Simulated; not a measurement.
# H12Mg4K4, LDA: a self-consistent calculation at fixed positions

Program: an electronic-structure code (development build), plane waves with its own PAW datasets. The cell is disordered. It was generated, and needn't be a real material.

## Input

Lengths are in Å, energies in eV and positions fractional. Keys for the starting density, mixing and convergence are left out.

```yaml
crystal:
  lattice:
    - [7.308657, -0.483117, -0.21891]
    - [-0.604947, 6.420308, -1.336843]
    - [-0.539811, 0.378324, 6.258102]
  atoms:
    - { symbol: H, position: [0.12285, 0.635322, 0.288366] }
    - { symbol: H, position: [0.095487, 0.338718, 0.376237] }
    - { symbol: H, position: [0.001772, 0.151055, 0.292822] }
    - { symbol: H, position: [0.078051, 0.341254, 0.771399] }
    - { symbol: H, position: [0.369575, 0.636678, 0.405317] }
    - { symbol: H, position: [0.433345, 0.642972, 0.828452] }
    - { symbol: H, position: [0.205521, 0.828605, 0.377509] }
    - { symbol: H, position: [0.727446, 0.97932, 0.669472] }
    - { symbol: H, position: [0.869384, 0.64322, 0.382429] }
    - { symbol: H, position: [0.298032, 0.724313, 0.212435] }
    - { symbol: H, position: [0.486228, 0.031344, 0.59716] }
    - { symbol: H, position: [0.295602, 0.447147, 0.064543] }
    - { symbol: Mg, position: [0.646227, 0.942826, 0.959467] }
    - { symbol: Mg, position: [0.962762, 0.845064, 0.180307] }
    - { symbol: Mg, position: [0.614083, 0.82212, 0.370362] }
    - { symbol: Mg, position: [0.327401, 0.343541, 0.669668] }
    - { symbol: K, position: [0.050238, 0.912173, 0.697658] }
    - { symbol: K, position: [0.793332, 0.300911, 0.515736] }
    - { symbol: K, position: [0.676934, 0.458491, 0.01821] }
    - { symbol: K, position: [0.339592, 0.120922, 0.204183] }
kpoints:
  mp_grid: { grid: [3, 3, 3], shift: [0.5, 0.0, 0.5] }
magnetization:
  spin_polarized: false
scf:
  occupations: { method: fermi_dirac }
  lower_state_search: "off"
hamiltonian:
  pseudopotentials: { kind: paw }
  xc: lda
basis:
  ecutwfc: 420
```

## Result

- Free energy: -13770.0020 eV per cell, -688.5001 eV per atom (its zero depends on the PAW datasets)
- Energy extrapolated to zero smearing: -13769.9243 eV per cell
- Valence electrons: 88
- k-points at the start of the run: 14
- Spin: not polarised

Electrons near each atom are the smooth valence density's integral over a sphere (radii in Å: H 0.66, Mg 1.40, K 1.40). The spheres may overlap, only waves up to 11 Å⁻¹ are summed, and the values aren't ionic charges.

| Atom | Electrons |
|---|---|
| H 1 | 0.50 |
| H 2 | 0.53 |
| H 3 | 0.58 |
| H 4 | 0.58 |
| H 5 | 0.53 |
| H 6 | 0.57 |
| H 7 | 0.57 |
| H 8 | 0.63 |
| H 9 | 0.60 |
| H 10 | 0.49 |
| H 11 | 0.54 |
| H 12 | 0.52 |
| Mg 13 | 8.94 |
| Mg 14 | 9.11 |
| Mg 15 | 8.95 |
| Mg 16 | 8.81 |
| K 17 | 7.90 |
| K 18 | 7.92 |
| K 19 | 7.92 |
| K 20 | 7.96 |

Long-wave Fourier components of the smooth valence density, as its integral over the cell times exp(-iG·r), in electrons:

| h k l | d, Å | Re | Im |
|---|---|---|---|
| 1 0 0 | 7.171 | -4.87 | 8.91 |
| 0 1 0 | 6.432 | 13.1 | 2.71 |
| 0 0 1 | 6.171 | -1.09 | -7.07 |
| 1 -1 0 | 5.248 | 13.2 | -3.20 |
| 1 0 -1 | 5.046 | -8.83 | 4.84 |
| 0 1 -1 | 4.847 | -8.33 | 11.7 |
| 1 1 0 | 4.431 | -5.65 | 7.98 |
| 1 0 1 | 4.380 | 0.80 | 5.21 |
| 0 1 1 | 4.142 | 14.0 | -0.93 |
| 1 -1 1 | 4.045 | -1.84 | -3.69 |
| 1 1 -1 | 3.988 | 3.36 | -3.15 |
| 1 -1 -1 | 3.953 | 7.99 | -7.81 |
| 2 0 0 | 3.586 | -4.50 | -4.40 |
| 2 -1 0 | 3.384 | -4.39 | -24.7 |

This state isn't known to be the ground state.
